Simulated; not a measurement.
# Re4, PBE: a self-consistent calculation at fixed positions

Program: an electronic-structure code (development build), plane waves with its own PAW datasets. The cell is strained, with displaced atoms. It was generated, and needn't be a real material.

## Input

Lengths are in Å, energies in eV and positions fractional. Keys for the starting density, mixing and convergence are left out.

```yaml
crystal:
  lattice:
    - [4.141472, 2.409122, -0.016276]
    - [-1.368061, 2.387592, 0.005123]
    - [1.369427, 2.397934, 4.432326]
  atoms:
    - { symbol: Re, position: [0.028521, 0.358389, 0.265186] }
    - { symbol: Re, position: [0.526705, 0.869013, 0.254943] }
    - { symbol: Re, position: [0.449775, 0.116065, 0.744074] }
    - { symbol: Re, position: [0.957448, 0.642474, 0.749886] }
kpoints:
  mp_grid: { grid: [4, 7, 4], shift: [0.5, 0.5, 0.5] }
magnetization:
  spin_polarized: false
scf:
  occupations: { method: fermi_dirac, width: 0.1187 }
  lower_state_search: "off"
hamiltonian:
  pseudopotentials: { kind: paw }
  xc: pbe
basis:
  ecutwfc: 420
```

## Result

- Free energy: -43472.2558 eV per cell, -10868.0640 eV per atom (its zero depends on the PAW datasets)
- Energy extrapolated to zero smearing: -43472.1768 eV per cell
- Valence electrons: 60
- k-points at the start of the run: 56
- Spin: not polarised

Electrons near each atom are the smooth valence density's integral over a sphere (radii in Å: Re 1.40). The spheres may overlap, only waves up to 11 Å⁻¹ are summed, and the values aren't ionic charges.

| Atom | Electrons |
|---|---|
| Re 1 | 14.00 |
| Re 2 | 14.01 |
| Re 3 | 14.00 |
| Re 4 | 14.02 |

Long-wave Fourier components of the smooth valence density, as its integral over the cell times exp(-iG·r), in electrons:

| h k l | d, Å | Re | Im |
|---|---|---|---|
| 0 0 1 | 4.438 | -1.87 | 0.05 |
| 1 0 0 | 4.228 | 0.13 | -0.63 |
| 1 0 1 | 4.204 | 0.08 | 0.48 |
| 0 1 1 | 2.631 | -1.02 | 1.02 |
| 0 1 0 | 2.626 | 1.22 | 0.50 |
| 1 0 -1 | 2.525 | -0.43 | 0.01 |
| 1 0 2 | 2.510 | 0.01 | 1.66 |
| 2 0 1 | 2.396 | -11.8 | -1.15 |
| 1 1 1 | 2.393 | -13.0 | -0.68 |
| 1 -1 0 | 2.379 | -11.7 | -0.42 |
| 0 0 2 | 2.219 | -21.6 | 0.95 |
| 2 0 0 | 2.114 | 17.8 | 2.10 |
| 1 1 0 | 2.106 | -16.2 | -1.35 |
| 1 1 2 | 2.106 | 17.1 | 0.68 |

This state isn't known to be the ground state.
